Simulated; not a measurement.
# Zn2P2Ca, PBE: a self-consistent calculation at fixed positions

Program: an electronic-structure code (development build), plane waves with its own PAW datasets. The cell is a slab in vacuum. It was generated, and needn't be a real material.

## Input

Lengths are in Å, energies in eV and positions fractional. Keys for the starting density, mixing and convergence are left out.

```yaml
crystal:
  lattice:
    - [4.00245, 0.0, 0.0]
    - [0.012401, 6.790697, 0.0]
    - [0.0, 0.0, 10.512975]
  atoms:
    - { symbol: Zn, position: [0.621031, 0.654561, 0.206625] }
    - { symbol: Zn, position: [0.100073, 0.363201, 0.271184] }
    - { symbol: P, position: [0.548378, 0.236785, 0.166963] }
    - { symbol: P, position: [0.060055, 0.730622, 0.262119] }
    - { symbol: Ca, position: [0.101202, 0.995263, 0.070417] }
kpoints:
  mp_grid: { grid: [5, 3, 1], shift: [0.5, 0.5, 0.0] }
magnetization:
  spin_polarized: false
scf:
  occupations: { method: fermi_dirac }
  lower_state_search: "off"
hamiltonian:
  pseudopotentials: { kind: paw }
  xc: pbe
basis:
  ecutwfc: 420
```

## Result

- Free energy: -9965.6094 eV per cell, -1993.1219 eV per atom (its zero depends on the PAW datasets)
- Energy extrapolated to zero smearing: -9965.6078 eV per cell
- Valence electrons: 44
- k-points at the start of the run: 8
- Spin: not polarised

Electrons near each atom are the smooth valence density's integral over a sphere (radii in Å: Zn 1.40, P 1.39, Ca 1.40). The spheres may overlap, only waves up to 11 Å⁻¹ are summed, and the values aren't ionic charges.

| Atom | Electrons |
|---|---|
| Zn 1 | 11.66 |
| Zn 2 | 11.20 |
| P 3 | 4.48 |
| P 4 | 4.92 |
| Ca 5 | 8.51 |

Long-wave Fourier components of the smooth valence density, as its integral over the cell times exp(-iG·r), in electrons:

| h k l | d, Å | Re | Im |
|---|---|---|---|
| 0 0 1 | 10.513 | 11.9 | -35.5 |
| 0 1 0 | 6.791 | -5.07 | 0.91 |
| 0 1 1 | 5.704 | 7.66 | 10.4 |
| 0 1 -1 | 5.704 | 5.50 | -7.95 |
| 0 0 2 | 5.256 | -19.6 | -11.7 |
| 0 1 2 | 4.157 | 18.5 | -5.73 |
| 0 1 -2 | 4.157 | 12.2 | 3.46 |
| 1 0 0 | 4.002 | 6.14 | -3.23 |
| 1 0 1 | 3.740 | -0.77 | -4.15 |
| 1 0 -1 | 3.740 | 1.68 | 2.96 |
| 0 0 3 | 3.504 | -3.57 | 10.6 |
| 1 1 0 | 3.451 | -4.06 | -9.65 |
| 1 -1 0 | 3.445 | 10.8 | 2.56 |
| 0 2 0 | 3.395 | -2.86 | -0.15 |

This state isn't known to be the ground state.
